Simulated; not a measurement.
# N2Ag2O2C2, PBEsol with spin-orbit coupling: a self-consistent calculation at fixed positions

Program: an electronic-structure code (development build), plane waves with its own PAW datasets. The cell is strained, with displaced atoms. It was generated, and needn't be a real material.

## Input

Lengths are in Å, energies in eV and positions fractional. Keys for the starting density, mixing and convergence are left out.

```yaml
crystal:
  lattice:
    - [5.341919, -0.044562, 0.017872]
    - [-0.051882, 6.302099, -0.144929]
    - [0.011155, -0.077696, 3.440635]
  atoms:
    - { symbol: "N", position: [0.795974, 0.250615, 0.221113] }
    - { symbol: "N", position: [0.209079, 0.76084, 0.776416] }
    - { symbol: Ag, position: [0.003608, 0.010977, 0.984629] }
    - { symbol: Ag, position: [0.996469, 0.500694, 0.000984] }
    - { symbol: O, position: [0.363614, 0.244415, 0.444787] }
    - { symbol: O, position: [0.605968, 0.741555, 0.535633] }
    - { symbol: C, position: [0.582031, 0.243822, 0.329096] }
    - { symbol: C, position: [0.418551, 0.758218, 0.670074] }
kpoints:
  mp_grid: { grid: [4, 3, 5], shift: [0.0, 0.5, 0.5] }
magnetization:
  noncollinear: true
  spin_orbit: true
scf:
  occupations: { method: cold, width: 0.0297 }
hamiltonian:
  pseudopotentials: { kind: paw_fr }
  xc: pbesol
basis:
  ecutwfc: 420
```

## Result

- Free energy: -17417.1088 eV per cell, -2177.1386 eV per atom (its zero depends on the PAW datasets)
- Energy extrapolated to zero smearing: -17417.1088 eV per cell
- Valence electrons: 68
- k-points at the start of the run: 31
- Spin: spinor wavefunctions, with every site's spin moment under 0.01 μB

Electrons near each atom are the smooth valence density's integral over a sphere (radii in Å: N 1.02, Ag 1.40, O 0.95, C 1.06). The spheres may overlap, only waves up to 11 Å⁻¹ are summed, and the values aren't ionic charges.

| Atom | Electrons |
|---|---|
| N 1 | 5.43 |
| N 2 | 5.48 |
| Ag 3 | 18.20 |
| Ag 4 | 18.07 |
| O 5 | 5.89 |
| O 6 | 6.14 |
| C 7 | 5.40 |
| C 8 | 6.15 |

Long-wave Fourier components of the smooth valence density, as its integral over the cell times exp(-iG·r), in electrons:

| h k l | d, Å | Re | Im |
|---|---|---|---|
| 0 1 0 | 6.297 | 0.47 | -1.10 |
| 1 0 0 | 5.341 | 22.0 | -0.83 |
| 1 -1 0 | 4.106 | -3.62 | 0.48 |
| 1 1 0 | 4.041 | 3.42 | -3.03 |
| 0 0 1 | 3.438 | 17.3 | 0.72 |
| 0 2 0 | 3.148 | 5.44 | -2.13 |
| 0 1 -1 | 3.077 | 13.0 | -2.56 |
| 0 1 1 | 2.961 | -12.7 | 0.37 |
| 1 0 1 | 2.899 | 38.8 | 1.70 |
| 1 0 -1 | 2.883 | 26.0 | -0.72 |
| 1 -2 0 | 2.732 | 30.4 | 1.69 |
| 1 2 0 | 2.693 | 31.2 | -0.51 |
| 1 -1 1 | 2.682 | -8.18 | 0.57 |
| 2 0 0 | 2.671 | 19.8 | 0.23 |

This state isn't known to be the ground state.
